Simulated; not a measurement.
# BSb, r2SCAN: a self-consistent calculation at fixed positions

Program: an electronic-structure code (development build), plane waves with its own PAW datasets. The cell is a known structure type with other elements put in, at an estimated volume. It was generated, and needn't be a real material.

## Input

Lengths are in Å, energies in eV and positions fractional. Keys for the starting density, mixing and convergence are left out.

```yaml
crystal:
  lattice:
    - [0.0, 2.747966, 2.747966]
    - [2.747966, 0.0, 2.747966]
    - [2.747966, 2.747966, 0.0]
  atoms:
    - { symbol: B, position: [0.0, 0.0, 0.0] }
    - { symbol: Sb, position: [0.25, 0.25, 0.25] }
kpoints:
  mp_grid: { grid: [6, 6, 6], shift: [0.0, 0.0, 0.0] }
magnetization:
  spin_polarized: false
scf:
  occupations: { method: fermi_dirac, width: 0.013 }
  lower_state_search: "off"
hamiltonian:
  pseudopotentials: { kind: paw }
  xc: r2scan
basis:
  ecutwfc: 500
```

## Result

- Free energy: -6654.8463 eV per cell, -3327.4231 eV per atom (its zero depends on the PAW datasets)
- Energy extrapolated to zero smearing: -6654.8463 eV per cell
- Valence electrons: 18
- k-points at the start of the run: 16
- Spin: not polarised

Electrons near each atom are the smooth valence density's integral over a sphere (radii in Å: B 1.15, Sb 1.40). The spheres may overlap, only waves up to 11 Å⁻¹ are summed, and the values aren't ionic charges.

| Atom | Electrons |
|---|---|
| B 1 | 2.59 |
| Sb 2 | 13.19 |

Long-wave Fourier components of the smooth valence density, as the integral over the cell of the density times exp(-iG·r), in electrons:

| h k l | d, Å | Re | Im |
|---|---|---|---|
| 0 1 0 | 3.173 | 1.54 | -9.26 |
| 1 0 0 | 3.173 | 1.54 | -9.26 |
| 0 0 1 | 3.173 | 1.54 | -9.26 |
| 1 1 1 | 3.173 | 1.54 | 9.26 |
| 0 1 1 | 2.748 | -7.09 | 0.00 |
| 1 0 1 | 2.748 | -7.09 | 0.00 |
| 1 1 0 | 2.748 | -7.09 | 0.00 |
| 1 -1 0 | 1.943 | 6.00 | 0.00 |
| 0 1 -1 | 1.943 | 6.00 | 0.00 |
| 1 0 -1 | 1.943 | 6.00 | 0.00 |
| 1 1 2 | 1.943 | 6.00 | 0.00 |
| 1 2 1 | 1.943 | 6.00 | 0.00 |
| 2 1 1 | 1.943 | 6.00 | 0.00 |
| 1 -1 1 | 1.657 | 0.05 | -4.53 |

This state isn't known to be the ground state.
